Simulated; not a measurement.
# MgN2Be2, PBEsol: a self-consistent calculation at fixed positions

Program: an electronic-structure code (development build), plane waves with its own PAW datasets. The cell is a crystal's, with a point defect. It was generated, and needn't be a real material.

## Input

Lengths are in Å, energies in eV and positions fractional. Keys for the starting density, mixing and convergence are left out.

```yaml
crystal:
  lattice:
    - [1.485136, 2.557666, 0.022998]
    - [-1.47537, 2.552027, 0.025266]
    - [-0.003904, 0.047974, 5.064245]
  atoms:
    - { symbol: Mg, position: [0.99034, 0.001706, 0.998868] }
    - { symbol: "N", position: [0.31749, 0.334357, 0.278255] }
    - { symbol: Be, position: [0.667413, 0.662249, 0.719245] }
    - { symbol: "N", position: [0.331679, 0.333055, 0.627527] }
    - { symbol: Be, position: [0.685914, 0.665498, 0.390141] }
kpoints:
  mp_grid: { grid: [7, 7, 4], shift: [0.0, 0.0, 0.0] }
magnetization:
  spin_polarized: false
scf:
  occupations: { method: fermi_dirac }
  lower_state_search: "off"
hamiltonian:
  pseudopotentials: { kind: paw }
  xc: pbesol
basis:
  ecutwfc: 420
```

## Result

- Free energy: -2848.4500 eV per cell, -569.6900 eV per atom (its zero depends on the PAW datasets)
- Energy extrapolated to zero smearing: -2848.4466 eV per cell
- Valence electrons: 24
- k-points at the start of the run: 99
- Spin: not polarised

Electrons near each atom are the smooth valence density's integral over a sphere (radii in Å: Mg 1.40, N 1.02, Be 1.31). The spheres may overlap, only waves up to 11 Å⁻¹ are summed, and the values aren't ionic charges.

| Atom | Electrons |
|---|---|
| Mg 1 | 9.70 |
| N 2 | 5.03 |
| Be 3 | 3.58 |
| N 4 | 4.94 |
| Be 5 | 3.35 |

Long-wave Fourier components of the smooth valence density, as the integral over the cell of the density times exp(-iG·r), in electrons:

| h k l | d, Å | Re | Im |
|---|---|---|---|
| 0 0 1 | 5.064 | 3.68 | -0.67 |
| 1 0 0 | 2.566 | 3.56 | -4.01 |
| 0 1 0 | 2.557 | 3.21 | -4.34 |
| 1 1 0 | 2.554 | 2.95 | 4.43 |
| 0 0 2 | 2.532 | 3.29 | -1.55 |
| 1 1 1 | 2.298 | 8.13 | -0.87 |
| 1 0 1 | 2.296 | 6.44 | 2.19 |
| 0 1 1 | 2.293 | 6.65 | 1.97 |
| 1 0 -1 | 2.281 | 8.11 | 2.04 |
| 0 1 -1 | 2.273 | 8.07 | 1.33 |
| 1 1 -1 | 2.264 | 6.76 | -1.86 |
| 1 1 2 | 1.815 | 7.40 | -0.57 |
| 1 0 2 | 1.810 | 5.10 | 2.56 |
| 0 1 2 | 1.809 | 5.25 | 2.03 |

This state isn't known to be the ground state.
